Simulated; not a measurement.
# Hg2Rb2Y2Se6, PBE: a self-consistent calculation at fixed positions

Program: an electronic-structure code (development build), plane waves with its own PAW datasets. The cell is a known structure type with other elements put in, then strained and with its atoms displaced. It was generated, and needn't be a real material.

## Input

Lengths are in Å, energies in eV and positions fractional. Keys for the starting density, mixing and convergence are left out.

```yaml
crystal:
  lattice:
    - [4.16047, 0.097962, 0.06964]
    - [1.896508, -7.920809, 0.008606]
    - [-0.181366, -0.036401, -11.213218]
  atoms:
    - { symbol: Hg, position: [0.403613, 0.108096, 0.751504] }
    - { symbol: Hg, position: [0.558506, 0.89286, 0.247986] }
    - { symbol: Rb, position: [0.760964, 0.512752, 0.745794] }
    - { symbol: Rb, position: [0.272202, 0.483005, 0.25011] }
    - { symbol: "Y", position: [0.953694, 0.008862, 0.010519] }
    - { symbol: "Y", position: [0.988495, 0.023776, 0.506234] }
    - { symbol: Se, position: [0.419594, 0.240184, 0.956797] }
    - { symbol: Se, position: [0.634286, 0.76655, 0.442215] }
    - { symbol: Se, position: [0.606522, 0.746696, 0.039707] }
    - { symbol: Se, position: [0.348038, 0.239881, 0.544541] }
    - { symbol: Se, position: [0.089029, 0.875989, 0.760875] }
    - { symbol: Se, position: [0.926904, 0.129186, 0.23916] }
kpoints:
  mp_grid: { grid: [5, 3, 2], shift: [0.5, 0.0, 0.5] }
magnetization:
  spin_polarized: false
scf:
  occupations: { method: fermi_dirac }
  lower_state_search: "off"
hamiltonian:
  pseudopotentials: { kind: paw }
  xc: pbe
basis:
  ecutwfc: 420
```

## Result

- Free energy: -74687.0444 eV per cell, -6223.9204 eV per atom (its zero depends on the PAW datasets)
- Energy extrapolated to zero smearing: -74687.0444 eV per cell
- Valence electrons: 176
- k-points at the start of the run: 15
- Spin: not polarised

Electrons near each atom are the smooth valence density's integral over a sphere (radii in Å: Hg 1.40, Rb 1.40, Y 1.40, Se 1.40). The spheres may overlap, only waves up to 11 Å⁻¹ are summed, and the values aren't ionic charges.

| Atom | Electrons |
|---|---|
| Hg 1 | 18.72 |
| Hg 2 | 18.72 |
| Rb 3 | 7.44 |
| Rb 4 | 7.44 |
| Y 5 | 8.86 |
| Y 6 | 8.82 |
| Se 7 | 15.12 |
| Se 8 | 15.14 |
| Se 9 | 15.02 |
| Se 10 | 15.19 |
| Se 11 | 15.05 |
| Se 12 | 15.07 |

Long-wave Fourier components of the smooth valence density, as its integral over the cell times exp(-iG·r), in electrons:

| h k l | d, Å | Re | Im |
|---|---|---|---|
| 0 0 1 | 11.209 | 2.92 | -1.20 |
| 0 1 0 | 7.963 | 56.7 | -2.53 |
| 0 1 1 | 6.508 | 17.1 | 1.42 |
| 0 1 -1 | 6.475 | -16.6 | 1.26 |
| 0 0 2 | 5.604 | -12.0 | 0.20 |
| 0 1 2 | 4.595 | -19.3 | -2.28 |
| 0 1 -2 | 4.572 | -9.53 | -1.73 |
| 1 0 0 | 4.067 | -28.5 | -0.91 |
| 0 2 0 | 3.982 | -20.4 | -3.57 |
| 1 1 0 | 3.976 | -27.9 | -4.03 |
| 1 0 -1 | 3.865 | -29.4 | 1.60 |
| 1 1 -1 | 3.783 | 18.5 | 3.63 |
| 1 0 1 | 3.783 | 20.5 | 6.37 |
| 0 2 1 | 3.758 | 6.66 | -0.42 |

This state isn't known to be the ground state.
